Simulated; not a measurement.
# F12Nb2K2, r2SCAN: a self-consistent calculation at fixed positions

Program: an electronic-structure code (development build), plane waves with its own PAW datasets. The cell is a crystal's, with a point defect. It was generated, and needn't be a real material.

## Input

Lengths are in Å, energies in eV and positions fractional. Keys for the starting density, mixing and convergence are left out.

```yaml
crystal:
  lattice:
    - [5.145968, -0.015169, 0.029511]
    - [-0.015169, 5.174857, -0.000118]
    - [0.057256, -0.00023, 9.954589]
  atoms:
    - { symbol: F, position: [0.285425, 0.138952, 0.100483] }
    - { symbol: F, position: [0.124338, 0.728022, 0.884885] }
    - { symbol: F, position: [0.72772, 0.87051, 0.101303] }
    - { symbol: F, position: [0.846673, 0.275909, 0.89586] }
    - { symbol: F, position: [0.727054, 0.121943, 0.592329] }
    - { symbol: F, position: [0.851881, 0.712431, 0.392312] }
    - { symbol: F, position: [0.299567, 0.861383, 0.620433] }
    - { symbol: F, position: [0.123039, 0.256792, 0.390804] }
    - { symbol: F, position: [0.26411, 0.731655, 0.268389] }
    - { symbol: Nb, position: [0.675388, 0.747625, 0.746521] }
    - { symbol: F, position: [0.708865, 0.313158, 0.238463] }
    - { symbol: F, position: [0.323191, 0.260474, 0.76785] }
    - { symbol: K, position: [0.468544, 0.490444, 0.997916] }
    - { symbol: K, position: [0.49342, 0.506201, 0.491699] }
    - { symbol: Nb, position: [0.007722, 0.981185, 0.267668] }
    - { symbol: F, position: [0.000683, 0.989633, 0.740238] }
kpoints:
  mp_grid: { grid: [4, 4, 2], shift: [0.0, 0.5, 0.5] }
magnetization:
  spin_polarized: false
scf:
  occupations: { method: fermi_dirac, width: 0.1275 }
  lower_state_search: "off"
hamiltonian:
  pseudopotentials: { kind: paw }
  xc: r2scan
basis:
  ecutwfc: 500
```

## Result

- Free energy: -21925.3583 eV per cell, -1370.3349 eV per atom (its zero depends on the PAW datasets)
- Energy extrapolated to zero smearing: -21925.1311 eV per cell
- Valence electrons: 128
- k-points at the start of the run: 16
- Spin: not polarised

Electrons near each atom are the smooth valence density's integral over a sphere (radii in Å: F 0.96, Nb 1.40, K 1.40). The spheres may overlap, only waves up to 11 Å⁻¹ are summed, and the values aren't ionic charges.

| Atom | Electrons |
|---|---|
| F 1 | 6.63 |
| F 2 | 6.56 |
| F 3 | 6.61 |
| F 4 | 6.53 |
| F 5 | 6.59 |
| F 6 | 6.70 |
| F 7 | 6.60 |
| F 8 | 6.69 |
| F 9 | 6.74 |
| Nb 10 | 10.45 |
| F 11 | 6.64 |
| F 12 | 6.53 |
| K 13 | 7.94 |
| K 14 | 7.92 |
| Nb 15 | 11.10 |
| F 16 | 6.53 |

Long-wave Fourier components of the smooth valence density, as its integral over the cell times exp(-iG·r), in electrons:

| h k l | d, Å | Re | Im |
|---|---|---|---|
| 0 0 1 | 9.954 | -1.05 | 0.18 |
| 0 1 0 | 5.175 | 11.9 | 4.61 |
| 1 0 0 | 5.146 | 4.14 | 2.15 |
| 0 0 2 | 4.977 | -17.9 | 4.15 |
| 1 0 1 | 4.593 | -3.00 | -8.73 |
| 0 1 1 | 4.591 | -4.82 | -2.56 |
| 0 1 -1 | 4.591 | 1.44 | -3.77 |
| 1 0 -1 | 4.550 | 0.37 | 6.25 |
| 1 -1 0 | 3.660 | 21.7 | -1.62 |
| 1 1 0 | 3.638 | 19.5 | 0.69 |
| 1 0 2 | 3.598 | -12.2 | 20.1 |
| 0 1 2 | 3.587 | -17.7 | -24.1 |
| 0 1 -2 | 3.587 | -17.5 | 13.0 |
| 1 0 -2 | 3.557 | -17.1 | -19.3 |

This state isn't known to be the ground state.
